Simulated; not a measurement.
# P8Ge8, PBE: a self-consistent calculation at fixed positions

Program: an electronic-structure code (development build), plane waves with its own PAW datasets. The cell is strained, with displaced atoms. It was generated, and needn't be a real material.

## Input

Lengths are in Å, energies in eV and positions fractional. Keys for the starting density, mixing and convergence are left out.

```yaml
crystal:
  lattice:
    - [0.324874, 3.673884, 5.517978]
    - [6.975484, 0.317199, 0.211173]
    - [3.480067, 3.512697, -5.209324]
  atoms:
    - { symbol: P, position: [0.183094, 0.124718, 0.255178] }
    - { symbol: P, position: [0.221659, 0.130274, 0.805264] }
    - { symbol: P, position: [0.197068, 0.610907, 0.271025] }
    - { symbol: P, position: [0.193269, 0.628827, 0.74656] }
    - { symbol: P, position: [0.723004, 0.363909, 0.799051] }
    - { symbol: P, position: [0.725673, 0.385487, 0.315333] }
    - { symbol: P, position: [0.724154, 0.857353, 0.795041] }
    - { symbol: P, position: [0.72629, 0.843984, 0.272715] }
    - { symbol: Ge, position: [0.032569, 0.012647, 0.949134] }
    - { symbol: Ge, position: [0.030211, 0.016691, 0.490158] }
    - { symbol: Ge, position: [0.964081, 0.504208, 0.979949] }
    - { symbol: Ge, position: [0.980887, 0.490371, 0.500631] }
    - { symbol: Ge, position: [0.459178, 0.260311, 0.480727] }
    - { symbol: Ge, position: [0.538944, 0.279257, 0.991946] }
    - { symbol: Ge, position: [0.485279, 0.753958, 0.544814] }
    - { symbol: Ge, position: [0.501954, 0.754563, 0.020483] }
kpoints:
  mp_grid: { grid: [3, 3, 3], shift: [0.5, 0.5, 0.0] }
magnetization:
  spin_polarized: false
scf:
  occupations: { method: fermi_dirac }
  lower_state_search: "off"
hamiltonian:
  pseudopotentials: { kind: paw }
  xc: pbe
basis:
  ecutwfc: 420
```

## Result

- Free energy: -40397.8075 eV per cell, -2524.8630 eV per atom (its zero depends on the PAW datasets)
- Energy extrapolated to zero smearing: -40397.7310 eV per cell
- Valence electrons: 152
- k-points at the start of the run: 14
- Spin: not polarised

Electrons near each atom are the smooth valence density's integral over a sphere (radii in Å: P 1.39, Ge 1.40). The spheres may overlap, only waves up to 11 Å⁻¹ are summed, and the values aren't ionic charges.

| Atom | Electrons |
|---|---|
| P 1 | 4.91 |
| P 2 | 5.32 |
| P 3 | 4.65 |
| P 4 | 4.65 |
| P 5 | 5.04 |
| P 6 | 4.81 |
| P 7 | 4.74 |
| P 8 | 4.62 |
| Ge 9 | 13.60 |
| Ge 10 | 13.27 |
| Ge 11 | 13.28 |
| Ge 12 | 13.46 |
| Ge 13 | 13.02 |
| Ge 14 | 13.22 |
| Ge 15 | 12.99 |
| Ge 16 | 13.19 |

Long-wave Fourier components of the smooth valence density, as its integral over the cell times exp(-iG·r), in electrons:

| h k l | d, Å | Re | Im |
|---|---|---|---|
| 0 1 1 | 6.054 | -2.12 | 3.17 |
| 1 0 0 | 6.025 | 2.37 | -1.07 |
| 0 1 0 | 5.834 | -3.57 | -1.94 |
| 0 0 1 | 5.734 | 0.50 | 5.48 |
| 1 0 -1 | 5.403 | -1.70 | 5.29 |
| 1 1 0 | 5.004 | 1.33 | -13.1 |
| 1 -1 -1 | 4.559 | -0.76 | -2.20 |
| 1 1 1 | 4.031 | 6.73 | 0.58 |
| 1 -1 0 | 3.678 | 2.18 | -5.51 |
| 1 1 -1 | 3.554 | 1.26 | -3.57 |
| 1 0 1 | 3.499 | -1.21 | 9.41 |
| 0 2 1 | 3.473 | -0.41 | 3.31 |
| 1 -1 -2 | 3.468 | -15.5 | -13.5 |
| 0 1 2 | 3.409 | 10.1 | -0.42 |

This state isn't known to be the ground state.
